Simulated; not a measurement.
# Ru13Rh, a composed functional: a self-consistent calculation at fixed positions

Program: an electronic-structure code (development build), plane waves with its own PAW datasets. The cell is a known structure type with other elements put in, then strained and with its atoms displaced. It was generated, and needn't be a real material.

## Input

Lengths are in Å, energies in eV and positions fractional. Keys for the starting density, mixing and convergence are left out.

```yaml
crystal:
  lattice:
    - [3.566233, 3.735704, 3.907026]
    - [3.550113, -3.69938, 3.887573]
    - [2.942983, -0.003928, -3.934357]
  atoms:
    - { symbol: Ru, position: [0.372961, 0.778146, 0.32213] }
    - { symbol: Ru, position: [0.221763, 0.625089, 0.668217] }
    - { symbol: Ru, position: [0.623874, 0.222324, 0.670548] }
    - { symbol: Ru, position: [0.785426, 0.372382, 0.31345] }
    - { symbol: Rh, position: [0.997304, 0.001239, 0.508639] }
    - { symbol: Ru, position: [0.351942, 0.001206, 0.806969] }
    - { symbol: Ru, position: [0.002141, 0.634457, 0.198579] }
    - { symbol: Ru, position: [0.650191, 0.000267, 0.203612] }
    - { symbol: Ru, position: [0.003159, 0.351625, 0.794735] }
    - { symbol: Ru, position: [0.223223, 0.218319, 0.364755] }
    - { symbol: Ru, position: [0.794433, 0.788248, 0.649942] }
    - { symbol: Ru, position: [0.612787, 0.610756, 0.933367] }
    - { symbol: Ru, position: [0.385131, 0.397465, 0.07866] }
    - { symbol: Ru, position: [0.000642, 0.006343, 0.008169] }
kpoints:
  mp_grid: { grid: [3, 3, 4], shift: [0.0, 0.5, 0.5] }
magnetization:
  spin_polarized: false
scf:
  occupations: { method: fermi_dirac }
  lower_state_search: "off"
hamiltonian:
  pseudopotentials: { kind: paw }
  xc: { exchange: r2scan, correlation: pbe }
basis:
  ecutwfc: 500
```

## Result

- Free energy: -82981.4070 eV per cell, -5927.2434 eV per atom (its zero depends on the PAW datasets)
- Energy extrapolated to zero smearing: -82981.1751 eV per cell
- Valence electrons: 225
- k-points at the start of the run: 18
- Spin: not polarised

Electrons near each atom are the smooth valence density's integral over a sphere (radii in Å: Ru 1.40, Rh 1.40). The spheres may overlap, only waves up to 11 Å⁻¹ are summed, and the values aren't ionic charges.

| Atom | Electrons |
|---|---|
| Ru 1 | 15.40 |
| Ru 2 | 15.44 |
| Ru 3 | 15.39 |
| Ru 4 | 15.44 |
| Rh 5 | 17.31 |
| Ru 6 | 15.50 |
| Ru 7 | 15.55 |
| Ru 8 | 15.52 |
| Ru 9 | 15.56 |
| Ru 10 | 15.47 |
| Ru 11 | 15.47 |
| Ru 12 | 15.57 |
| Ru 13 | 15.58 |
| Ru 14 | 15.65 |

Long-wave Fourier components of the smooth valence density, as its integral over the cell times exp(-iG·r), in electrons:

| h k l | d, Å | Re | Im |
|---|---|---|---|
| 1 0 0 | 6.061 | 11.3 | -0.96 |
| 0 1 0 | 6.023 | 8.77 | -1.30 |
| 1 1 0 | 5.184 | 6.13 | 0.92 |
| 0 0 1 | 4.826 | -1.31 | -1.08 |
| 1 0 -1 | 3.995 | -11.4 | -0.22 |
| 0 1 -1 | 3.983 | -11.1 | -1.06 |
| 1 1 -1 | 3.917 | -7.75 | -3.10 |
| 1 -1 0 | 3.717 | 3.81 | 1.92 |
| 1 0 1 | 3.588 | -12.2 | 2.45 |
| 0 1 1 | 3.581 | -12.9 | 2.89 |
| 1 1 1 | 3.242 | -1.73 | -3.26 |
| 2 1 0 | 3.142 | -1.04 | 0.24 |
| 1 2 0 | 3.126 | 0.54 | 0.11 |
| 2 0 0 | 3.030 | 1.40 | 2.51 |

This state isn't known to be the ground state.
